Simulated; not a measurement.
# Y2F2O2, PBE: a self-consistent calculation at fixed positions

Program: an electronic-structure code (development build), plane waves with its own PAW datasets. The cell is strained, with displaced atoms. It was generated, and needn't be a real material.

## Input

Lengths are in Å, energies in eV and positions fractional. Keys for the starting density, mixing and convergence are left out.

```yaml
crystal:
  lattice:
    - [3.903867, -0.006754, -0.010755]
    - [-1.957783, 3.353328, 0.001932]
    - [-1.971719, 1.113429, 6.377102]
  atoms:
    - { symbol: "Y", position: [0.217712, 0.763146, 0.742722] }
    - { symbol: "Y", position: [0.765873, 0.269513, 0.268883] }
    - { symbol: F, position: [0.32282, 0.631195, 0.114552] }
    - { symbol: F, position: [0.616804, 0.389907, 0.873372] }
    - { symbol: O, position: [0.138012, 0.878466, 0.331038] }
    - { symbol: O, position: [0.829812, 0.072006, 0.608307] }
kpoints:
  mp_grid: { grid: [5, 5, 3], shift: [0.0, 0.5, 0.0] }
magnetization:
  spin_polarized: false
scf:
  occupations: { method: fermi_dirac }
  lower_state_search: "off"
hamiltonian:
  pseudopotentials: { kind: paw }
  xc: pbe
basis:
  ecutwfc: 420
```

## Result

- Free energy: -10460.6263 eV per cell, -1743.4377 eV per atom (its zero depends on the PAW datasets)
- Energy extrapolated to zero smearing: -10460.6263 eV per cell
- Valence electrons: 48
- k-points at the start of the run: 38
- Spin: not polarised

Electrons near each atom are the smooth valence density's integral over a sphere (radii in Å: Y 1.40, F 0.96, O 0.95). The spheres may overlap, only waves up to 11 Å⁻¹ are summed, and the values aren't ionic charges.

| Atom | Electrons |
|---|---|
| Y 1 | 8.80 |
| Y 2 | 9.05 |
| F 3 | 6.75 |
| F 4 | 6.75 |
| O 5 | 5.71 |
| O 6 | 5.70 |

Long-wave Fourier components of the smooth valence density, as its integral over the cell times exp(-iG·r), in electrons:

| h k l | d, Å | Re | Im |
|---|---|---|---|
| 0 0 1 | 6.373 | 0.86 | -1.11 |
| 1 -1 -1 | 3.329 | -1.85 | -3.90 |
| 1 0 0 | 3.313 | 0.48 | -0.65 |
| 0 1 0 | 3.301 | -0.65 | 1.83 |
| 0 0 2 | 3.186 | -12.0 | 0.22 |
| 1 0 -1 | 3.182 | -7.40 | -1.00 |
| 1 -1 0 | 3.181 | -12.3 | -2.02 |
| 0 1 1 | 3.159 | -12.4 | 1.23 |
| 1 -1 -2 | 2.764 | -8.80 | 3.91 |
| 0 1 -1 | 2.746 | -9.32 | 0.77 |
| 1 0 1 | 2.745 | -9.08 | -4.70 |
| 1 0 -2 | 2.535 | 0.60 | 2.84 |
| 1 -1 1 | 2.527 | 1.40 | 1.17 |
| 0 1 2 | 2.517 | 3.04 | -3.05 |

This state isn't known to be the ground state.
